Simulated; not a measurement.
# Ag4In2La2, a composed functional: a self-consistent calculation at fixed positions

Program: an electronic-structure code (development build), plane waves with its own PAW datasets. The cell is disordered. It was generated, and needn't be a real material.

## Input

Lengths are in Å, energies in eV and positions fractional. Keys for the starting density, mixing and convergence are left out.

```yaml
crystal:
  lattice:
    - [5.788548, -0.099078, 0.334713]
    - [-0.51917, 6.401162, -0.105817]
    - [0.022194, -0.484145, 5.12431]
  atoms:
    - { symbol: Ag, position: [0.938453, 0.491795, 0.321736] }
    - { symbol: Ag, position: [0.769579, 0.528811, 0.840365] }
    - { symbol: Ag, position: [0.40879, 0.516462, 0.350566] }
    - { symbol: Ag, position: [0.305876, 0.777489, 0.786479] }
    - { symbol: In, position: [0.721749, 0.827324, 0.53102] }
    - { symbol: In, position: [0.151727, 0.912411, 0.336131] }
    - { symbol: La, position: [0.615318, 0.107553, 0.126336] }
    - { symbol: La, position: [0.145845, 0.225843, 0.825164] }
kpoints:
  mp_grid: { grid: [3, 3, 4], shift: [0.0, 0.0, 0.5] }
magnetization:
  spin_polarized: false
scf:
  occupations: { method: fermi_dirac }
  lower_state_search: "off"
hamiltonian:
  pseudopotentials: { kind: paw }
  xc: { exchange: r2scan, correlation: pbesol }
basis:
  ecutwfc: 500
```

## Result

- Free energy: -54240.7888 eV per cell, -6780.0986 eV per atom (its zero depends on the PAW datasets)
- Energy extrapolated to zero smearing: -54240.7196 eV per cell
- Valence electrons: 124
- k-points at the start of the run: 18
- Spin: not polarised

Electrons near each atom are the smooth valence density's integral over a sphere (radii in Å: Ag 1.40, In 1.40, La 1.40). The spheres may overlap, only waves up to 11 Å⁻¹ are summed, and the values aren't ionic charges.

| Atom | Electrons |
|---|---|
| Ag 1 | 18.23 |
| Ag 2 | 18.12 |
| Ag 3 | 18.16 |
| Ag 4 | 18.18 |
| In 5 | 11.75 |
| In 6 | 11.66 |
| La 7 | 8.33 |
| La 8 | 8.25 |

Long-wave Fourier components of the smooth valence density, as the integral over the cell of the density times exp(-iG·r), in electrons:

| h k l | d, Å | Re | Im |
|---|---|---|---|
| 0 1 0 | 6.356 | -25.5 | 23.2 |
| 1 0 0 | 5.763 | 1.02 | -1.04 |
| 0 0 1 | 5.109 | -11.4 | -3.94 |
| 1 -1 0 | 4.480 | -9.45 | -8.52 |
| 0 1 -1 | 4.203 | 14.4 | -19.2 |
| 1 1 0 | 4.086 | 2.80 | -20.9 |
| 1 0 1 | 3.928 | -3.21 | -1.78 |
| 0 1 1 | 3.792 | -7.80 | -3.97 |
| 1 0 -1 | 3.726 | 0.66 | 7.05 |
| 1 -1 1 | 3.579 | -10.1 | -11.1 |
| 1 1 -1 | 3.238 | -19.3 | -7.88 |
| 1 -1 -1 | 3.191 | -13.2 | -7.28 |
| 0 2 0 | 3.178 | 22.0 | 6.71 |
| 1 1 1 | 3.145 | 19.8 | -9.26 |

This state isn't known to be the ground state.
